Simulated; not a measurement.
# Al2Au3La4, r2SCAN +U: a self-consistent calculation at fixed positions

Program: an electronic-structure code (development build), plane waves with its own PAW datasets. The cell is a crystal's, with a point defect. It was generated, and needn't be a real material.

## Input

Lengths are in Å, energies in eV and positions fractional. Keys for the starting density, mixing and convergence are left out.

```yaml
crystal:
  lattice:
    - [0.001001, 5.939729, -0.004006]
    - [5.152202, -2.968973, -0.007001]
    - [2.023424, 0.005643, -7.841435]
  atoms:
    - { symbol: Al, position: [0.131211, 0.973229, 0.257466] }
    - { symbol: Al, position: [0.818825, 0.970861, 0.763803] }
    - { symbol: Au, position: [0.270586, 0.275451, 0.504258] }
    - { symbol: Au, position: [0.00857, 0.741538, 0.994549] }
    - { symbol: Au, position: [0.997277, 0.271323, 0.010089] }
    - { symbol: La, position: [0.483242, 0.715096, 0.152069] }
    - { symbol: La, position: [0.775821, 0.292139, 0.348441] }
    - { symbol: La, position: [0.523386, 0.29391, 0.859197] }
    - { symbol: La, position: [0.232406, 0.721988, 0.650788] }
kpoints:
  mp_grid: { grid: [4, 4, 3], shift: [0.5, 0.0, 0.5] }
magnetization:
  spin_polarized: false
scf:
  occupations: { method: cold, width: 0.0331 }
  lower_state_search: "off"
hamiltonian:
  pseudopotentials: { kind: paw }
  xc: r2scan
  hubbard:
    projectors: all-electron-ortho-atomic
    sites: [{ species: La, l: f, u_eff: 3.54 }]
basis:
  ecutwfc: 500
```

## Result

- Free energy: -65634.6851 eV per cell, -7292.7428 eV per atom (its zero depends on the PAW datasets)
- Energy extrapolated to zero smearing: -65634.6847 eV per cell
- Valence electrons: 107
- k-points at the start of the run: 24
- Spin: not polarised

Electrons near each atom are the smooth valence density's integral over a sphere (radii in Å: Al 1.40, Au 1.40, La 1.40). The spheres may overlap, only waves up to 11 Å⁻¹ are summed, and the values aren't ionic charges.

| Atom | Electrons |
|---|---|
| Al 1 | 1.98 |
| Al 2 | 1.99 |
| Au 3 | 17.93 |
| Au 4 | 18.05 |
| Au 5 | 18.01 |
| La 6 | 8.20 |
| La 7 | 8.18 |
| La 8 | 8.19 |
| La 9 | 8.18 |

Eigenvalues of the Hubbard occupation matrices (for one spin):

- La 6 4f: 0.00 0.01 0.01 0.01 0.01 0.01 0.01
- La 7 4f: 0.00 0.00 0.01 0.01 0.01 0.01 0.01
- La 8 4f: 0.00 0.01 0.01 0.01 0.01 0.01 0.01
- La 9 4f: 0.00 0.00 0.01 0.01 0.01 0.01 0.01

Long-wave Fourier components of the smooth valence density, as its integral over the cell times exp(-iG·r), in electrons:

| h k l | d, Å | Re | Im |
|---|---|---|---|
| 0 0 1 | 7.838 | 18.1 | -0.48 |
| 1 -1 0 | 5.103 | 0.92 | 0.11 |
| 1 0 0 | 5.103 | 19.1 | -15.9 |
| 0 1 0 | 4.987 | -8.75 | -14.6 |
| 0 1 1 | 4.788 | -2.08 | 15.4 |
| 1 0 1 | 4.556 | 30.7 | 14.1 |
| 1 -1 -1 | 4.550 | -19.0 | -1.20 |
| 1 -1 1 | 4.047 | -2.63 | -0.02 |
| 1 0 -1 | 4.043 | 15.8 | 15.0 |
| 0 0 2 | 3.919 | 33.4 | -1.03 |
| 0 1 -1 | 3.797 | 0.67 | 13.3 |
| 0 1 2 | 3.545 | 10.2 | -14.3 |
| 1 0 2 | 3.324 | 14.5 | -13.6 |
| 1 -1 -2 | 3.320 | -0.64 | -0.01 |

This state isn't known to be the ground state.
